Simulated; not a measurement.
# S4GaInCd, PBE: a self-consistent calculation at fixed positions

Program: an electronic-structure code (development build), plane waves with its own PAW datasets. The cell is disordered. It was generated, and needn't be a real material.

## Input

Lengths are in Å, energies in eV and positions fractional. Keys for the starting density, mixing and convergence are left out.

```yaml
crystal:
  lattice:
    - [5.057613, -0.815585, 0.292737]
    - [0.064961, 6.210126, -0.851102]
    - [0.587051, -0.165779, 5.886833]
  atoms:
    - { symbol: S, position: [0.302151, 0.462012, 0.128843] }
    - { symbol: S, position: [0.865055, 0.446986, 0.891331] }
    - { symbol: Ga, position: [0.690785, 0.979905, 0.900412] }
    - { symbol: In, position: [0.129569, 0.982546, 0.206561] }
    - { symbol: Cd, position: [0.76321, 0.556764, 0.423287] }
    - { symbol: S, position: [0.25203, 0.739176, 0.668928] }
    - { symbol: S, position: [0.593109, 0.076027, 0.470083] }
kpoints:
  mp_grid: { grid: [4, 3, 3], shift: [0.0, 0.0, 0.0] }
magnetization:
  spin_polarized: false
scf:
  occupations: { method: fermi_dirac }
  lower_state_search: "off"
hamiltonian:
  pseudopotentials: { kind: paw }
  xc: pbe
basis:
  ecutwfc: 420
```

## Result

- Free energy: -21241.4762 eV per cell, -3034.4966 eV per atom (its zero depends on the PAW datasets)
- Energy extrapolated to zero smearing: -21241.3896 eV per cell
- Valence electrons: 70
- k-points at the start of the run: 19
- Spin: not polarised

Electrons near each atom are the smooth valence density's integral over a sphere (radii in Å: S 1.32, Ga 1.40, In 1.40, Cd 1.40). The spheres may overlap, only waves up to 11 Å⁻¹ are summed, and the values aren't ionic charges.

| Atom | Electrons |
|---|---|
| S 1 | 4.95 |
| S 2 | 4.92 |
| Ga 3 | 11.54 |
| In 4 | 11.22 |
| Cd 5 | 18.43 |
| S 6 | 4.94 |
| S 7 | 5.03 |

Long-wave Fourier components of the smooth valence density, as its integral over the cell times exp(-iG·r), in electrons:

| h k l | d, Å | Re | Im |
|---|---|---|---|
| 0 1 0 | 6.131 | 0.36 | 8.73 |
| 0 0 1 | 5.785 | -3.40 | -9.06 |
| 1 0 0 | 5.021 | 2.13 | 16.7 |
| 0 1 -1 | 4.538 | 16.4 | -8.95 |
| 1 -1 0 | 4.165 | -1.55 | -10.5 |
| 1 0 1 | 4.080 | -3.75 | -14.4 |
| 0 1 1 | 3.940 | 14.7 | -1.58 |
| 1 -1 1 | 3.776 | -16.2 | 4.99 |
| 1 1 0 | 3.654 | -3.71 | -7.00 |
| 1 0 -1 | 3.558 | 6.38 | -2.10 |
| 1 1 1 | 3.112 | -8.79 | 9.92 |
| 1 -1 -1 | 3.087 | 14.2 | 29.1 |
| 1 1 -1 | 3.067 | 13.9 | 17.2 |
| 0 2 0 | 3.066 | 29.8 | -4.64 |

This state isn't known to be the ground state.
